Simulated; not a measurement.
# Sc4Pt6Si4B, r2SCAN: a self-consistent calculation at fixed positions

Program: an electronic-structure code (development build), plane waves with its own PAW datasets. The cell is a crystal's, with a point defect. It was generated, and needn't be a real material.

## Input

Lengths are in Å, energies in eV and positions fractional. Keys for the starting density, mixing and convergence are left out.

```yaml
crystal:
  lattice:
    - [6.498694, -0.103, -0.033721]
    - [-0.140826, 8.649068, -0.032396]
    - [-0.021418, -0.015049, 3.873987]
  atoms:
    - { symbol: Sc, position: [0.386103, 0.177263, 0.008956] }
    - { symbol: Sc, position: [0.583757, 0.821439, 0.034828] }
    - { symbol: Sc, position: [0.927291, 0.351796, 0.017698] }
    - { symbol: Sc, position: [0.100994, 0.671171, 0.996846] }
    - { symbol: Pt, position: [0.198746, 0.415839, 0.47946] }
    - { symbol: Pt, position: [0.81066, 0.592937, 0.520415] }
    - { symbol: Pt, position: [0.687562, 0.075468, 0.495716] }
    - { symbol: Pt, position: [0.301463, 0.915432, 0.492575] }
    - { symbol: Pt, position: [0.984733, 0.980099, 0.061858] }
    - { symbol: Pt, position: [0.493584, 0.518101, 0.039744] }
    - { symbol: Si, position: [0.091525, 0.1468, 0.486011] }
    - { symbol: Si, position: [0.939428, 0.865738, 0.504167] }
    - { symbol: Si, position: [0.578798, 0.35598, 0.471302] }
    - { symbol: Si, position: [0.423888, 0.632865, 0.48293] }
    - { symbol: B, position: [0.293653, 0.846921, 0.0721] }
kpoints:
  mp_grid: { grid: [3, 2, 5], shift: [0.0, 0.0, 0.5] }
magnetization:
  spin_polarized: false
scf:
  occupations: { method: fermi_dirac }
  lower_state_search: "off"
hamiltonian:
  pseudopotentials: { kind: paw }
  xc: r2scan
basis:
  ecutwfc: 500
```

## Result

- Free energy: -86503.3201 eV per cell, -5766.8880 eV per atom (its zero depends on the PAW datasets)
- Energy extrapolated to zero smearing: -86503.2337 eV per cell
- Valence electrons: 171
- k-points at the start of the run: 16
- Spin: not polarised

Electrons near each atom are the smooth valence density's integral over a sphere (radii in Å: Sc 1.40, Pt 1.40, Si 1.40, B 1.15). The spheres may overlap, only waves up to 11 Å⁻¹ are summed, and the values aren't ionic charges.

| Atom | Electrons |
|---|---|
| Sc 1 | 9.66 |
| Sc 2 | 10.11 |
| Sc 3 | 9.65 |
| Sc 4 | 10.09 |
| Pt 5 | 17.41 |
| Pt 6 | 17.25 |
| Pt 7 | 17.16 |
| Pt 8 | 17.84 |
| Pt 9 | 17.82 |
| Pt 10 | 17.74 |
| Si 11 | 4.08 |
| Si 12 | 4.92 |
| Si 13 | 3.98 |
| Si 14 | 4.76 |
| B 15 | 4.15 |

Long-wave Fourier components of the smooth valence density, as its integral over the cell times exp(-iG·r), in electrons:

| h k l | d, Å | Re | Im |
|---|---|---|---|
| 0 1 0 | 8.646 | 0.35 | 8.44 |
| 1 0 0 | 6.496 | -0.16 | -5.60 |
| 1 -1 0 | 5.276 | 3.97 | 1.23 |
| 1 1 0 | 5.115 | 1.73 | 0.67 |
| 0 2 0 | 4.323 | 35.2 | 3.24 |
| 0 0 1 | 3.874 | -2.80 | -13.6 |
| 1 -2 0 | 3.653 | -24.8 | -2.83 |
| 1 2 0 | 3.546 | 26.9 | 9.20 |
| 0 1 -1 | 3.546 | -1.98 | 6.84 |
| 0 1 1 | 3.525 | -1.83 | 0.72 |
| 1 0 -1 | 3.343 | 2.41 | -2.83 |
| 1 0 1 | 3.311 | -2.81 | -2.06 |
| 2 0 0 | 3.248 | -0.01 | 3.18 |
| 1 -1 -1 | 3.128 | 16.0 | 7.16 |

This state isn't known to be the ground state.
